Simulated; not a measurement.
# Ca2Ni2Ge2H2, r2SCAN: a self-consistent calculation at fixed positions

Program: an electronic-structure code (development build), plane waves with its own PAW datasets. The cell is strained, with displaced atoms. It was generated, and needn't be a real material.

## Input

Lengths are in Å, energies in eV and positions fractional. Keys for the starting density, mixing and convergence are left out.

```yaml
crystal:
  lattice:
    - [3.981698, 0.004672, -0.005185]
    - [0.004672, 4.043894, 0.052829]
    - [-0.010056, 0.102457, 8.052607]
  atoms:
    - { symbol: Ca, position: [0.223449, 0.272061, 0.145602] }
    - { symbol: Ca, position: [0.748119, 0.78637, 0.86924] }
    - { symbol: Ni, position: [0.757587, 0.244983, 0.507707] }
    - { symbol: Ni, position: [0.211072, 0.757561, 0.500988] }
    - { symbol: Ge, position: [0.239026, 0.235571, 0.66574] }
    - { symbol: Ge, position: [0.755521, 0.747298, 0.330646] }
    - { symbol: H, position: [0.762205, 0.254242, 0.997098] }
    - { symbol: H, position: [0.260161, 0.773755, 0.984571] }
kpoints:
  mp_grid: { grid: [5, 5, 3], shift: [0.0, 0.0, 0.0] }
magnetization:
  spin_polarized: false
scf:
  occupations: { method: fermi_dirac }
  lower_state_search: "off"
hamiltonian:
  pseudopotentials: { kind: paw }
  xc: r2scan
basis:
  ecutwfc: 500
```

## Result

- Free energy: -23975.6185 eV per cell, -2996.9523 eV per atom (its zero depends on the PAW datasets)
- Energy extrapolated to zero smearing: -23975.5601 eV per cell
- Valence electrons: 86
- k-points at the start of the run: 38
- Spin: not polarised

Electrons near each atom are the smooth valence density's integral over a sphere (radii in Å: Ca 1.40, Ni 1.38, Ge 1.40, H 0.66). The spheres may overlap, only waves up to 11 Å⁻¹ are summed, and the values aren't ionic charges.

| Atom | Electrons |
|---|---|
| Ca 1 | 8.42 |
| Ca 2 | 8.45 |
| Ni 3 | 17.66 |
| Ni 4 | 17.68 |
| Ge 5 | 13.07 |
| Ge 6 | 13.04 |
| H 7 | 0.69 |
| H 8 | 0.68 |

Long-wave Fourier components of the smooth valence density, as its integral over the cell times exp(-iG·r), in electrons:

| h k l | d, Å | Re | Im |
|---|---|---|---|
| 0 0 1 | 8.051 | -34.0 | 0.36 |
| 0 1 0 | 4.043 | 2.78 | -0.07 |
| 0 0 2 | 4.025 | 18.6 | -1.49 |
| 1 0 0 | 3.982 | 6.66 | 0.57 |
| 0 1 1 | 3.651 | 8.46 | 3.40 |
| 0 1 -1 | 3.576 | -10.4 | -2.24 |
| 1 0 -1 | 3.573 | -12.4 | 0.85 |
| 1 0 1 | 3.565 | 3.99 | -0.22 |
| 0 1 2 | 2.890 | -27.0 | 1.67 |
| 1 1 0 | 2.840 | -1.38 | 1.82 |
| 1 0 -2 | 2.834 | 28.3 | 2.22 |
| 1 -1 0 | 2.833 | 1.53 | -0.62 |
| 1 0 2 | 2.827 | -21.9 | -0.39 |
| 0 1 -2 | 2.816 | 28.3 | -0.40 |

This state isn't known to be the ground state.
